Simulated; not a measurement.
# Se2Re, HSE06: a self-consistent calculation at fixed positions

Program: an electronic-structure code (development build), plane waves with its own PAW datasets. The cell is a known structure type with other elements put in, at an estimated volume. It was generated, and needn't be a real material.

## Input

Lengths are in Å, energies in eV and positions fractional. Keys for the starting density, mixing and convergence are left out.

```yaml
crystal:
  lattice:
    - [1.85855817, 3.21911569, 0.0]
    - [-1.85855817, 3.21911569, 0.0]
    - [0.0, 0.0, 5.09962756]
  atoms:
    - { symbol: Se, position: [0.3333, 0.3334, 0.25] }
    - { symbol: Se, position: [0.6667, 0.6666, 0.75] }
    - { symbol: Re, position: [0.0, 0.0, 0.0], spin: 2.0 }
kpoints:
  mp_grid: { grid: [6, 6, 4], shift: [0, 0, 0] }
magnetization:
  spin_polarized: true
scf:
  occupations: { method: fermi_dirac }
hamiltonian:
  pseudopotentials: { kind: paw }
  xc: hse06
basis:
  ecutwfc: 420
```

## Result

- Free energy: -21809.9432 eV per cell, -7269.9811 eV per atom (its zero depends on the PAW datasets)
- Energy extrapolated to zero smearing: -21809.9266 eV per cell
- Valence electrons: 47
- k-points at the start of the run: 47
- Spin: collinear
- Total spin moment of the cell: about 2.7 μB

Electrons near each atom are the smooth valence density's integral over a sphere (radii in Å: Se 1.40, Re 1.40). The spheres may overlap, only waves up to 11 Å⁻¹ are summed, and the values aren't ionic charges. The spin moments are the program's own, from other spheres that don't overlap.

| Atom | Electrons | Spin moment, μB |
|---|---|---|
| Se 1 | 15.30 | 0.05 |
| Se 2 | 15.30 | 0.05 |
| Re 3 | 13.69 | 1.86 |

Long-wave Fourier components of the smooth valence density, as its integral over the cell times exp(-iG·r), in electrons:

| h k l | d, Å | Re | Im |
|---|---|---|---|
| 0 0 1 | 5.100 | 11.9 | 0.00 |
| 0 1 0 | 3.219 | -2.61 | 0.00 |
| 1 0 0 | 3.219 | -2.59 | 0.00 |
| 1 1 0 | 3.219 | -2.59 | 0.00 |
| 0 1 1 | 2.722 | -10.3 | 0.00 |
| 0 1 -1 | 2.722 | 24.9 | 0.00 |
| 1 0 1 | 2.722 | -10.3 | 0.00 |
| 1 0 -1 | 2.722 | 24.9 | 0.00 |
| 1 1 1 | 2.722 | 24.9 | 0.00 |
| 1 1 -1 | 2.722 | -10.3 | 0.00 |
| 0 0 2 | 2.550 | -12.6 | 0.00 |
| 0 1 2 | 1.999 | 12.3 | 0.00 |
| 0 1 -2 | 1.999 | 12.3 | 0.00 |
| 1 1 2 | 1.999 | 12.3 | 0.00 |

This state isn't known to be the ground state.
